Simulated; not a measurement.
# F6KTl2Mo, PBE: a self-consistent calculation at fixed positions

Program: an electronic-structure code (development build), plane waves with its own PAW datasets. The cell is strained, with displaced atoms. It was generated, and needn't be a real material.

## Input

Lengths are in Å, energies in eV and positions fractional. Keys for the starting density, mixing and convergence are left out.

```yaml
crystal:
  lattice:
    - [-0.020362, 4.496573, 4.496779]
    - [4.392005, 0.063361, 4.413056]
    - [4.462142, 4.482987, -0.006775]
  atoms:
    - { symbol: F, position: [0.760143, 0.216082, 0.279333] }
    - { symbol: F, position: [0.213905, 0.808503, 0.188358] }
    - { symbol: F, position: [0.264837, 0.770134, 0.762782] }
    - { symbol: F, position: [0.749122, 0.222011, 0.794009] }
    - { symbol: F, position: [0.227435, 0.275451, 0.777868] }
    - { symbol: F, position: [0.78953, 0.759073, 0.2513] }
    - { symbol: K, position: [0.52242, 0.461443, 0.481899] }
    - { symbol: Tl, position: [0.233224, 0.257979, 0.252091] }
    - { symbol: Tl, position: [0.742151, 0.778247, 0.709761] }
    - { symbol: Mo, position: [0.027147, 0.010525, 0.981372] }
kpoints:
  mp_grid: { grid: [4, 4, 4], shift: [0.5, 0.0, 0.5] }
magnetization:
  spin_polarized: false
scf:
  occupations: { method: fermi_dirac }
  lower_state_search: "off"
hamiltonian:
  pseudopotentials: { kind: paw }
  xc: pbe
basis:
  ecutwfc: 420
```

## Result

- Free energy: -34234.3049 eV per cell, -3423.4305 eV per atom (its zero depends on the PAW datasets)
- Energy extrapolated to zero smearing: -34234.1188 eV per cell
- Valence electrons: 91
- k-points at the start of the run: 32
- Spin: not polarised

Electrons near each atom are the smooth valence density's integral over a sphere (radii in Å: F 0.96, K 1.40, Tl 1.40, Mo 1.40). The spheres may overlap, only waves up to 11 Å⁻¹ are summed, and the values aren't ionic charges.

| Atom | Electrons |
|---|---|
| F 1 | 6.73 |
| F 2 | 6.83 |
| F 3 | 6.69 |
| F 4 | 6.69 |
| F 5 | 6.71 |
| F 6 | 6.67 |
| K 7 | 8.22 |
| Tl 8 | 11.08 |
| Tl 9 | 11.10 |
| Mo 10 | 13.11 |

Long-wave Fourier components of the smooth valence density, as its integral over the cell times exp(-iG·r), in electrons:

| h k l | d, Å | Re | Im |
|---|---|---|---|
| 1 0 0 | 5.185 | 8.07 | -0.64 |
| 0 0 1 | 5.164 | 5.79 | 0.47 |
| 1 1 1 | 5.153 | 9.40 | -2.97 |
| 0 1 0 | 5.056 | 10.2 | -2.78 |
| 1 0 1 | 4.457 | 12.3 | -10.8 |
| 1 1 0 | 4.457 | 10.4 | 0.80 |
| 0 1 1 | 4.436 | 10.1 | 0.82 |
| 2 1 1 | 3.180 | 17.4 | -1.10 |
| 1 0 -1 | 3.177 | 16.1 | -4.57 |
| 1 1 2 | 3.163 | 17.2 | 2.78 |
| 1 -1 0 | 3.127 | 16.7 | -0.29 |
| 0 1 -1 | 3.125 | 17.3 | -0.54 |
| 1 2 1 | 3.113 | 16.8 | 5.48 |
| 2 1 0 | 2.712 | -5.74 | -1.70 |

This state isn't known to be the ground state.
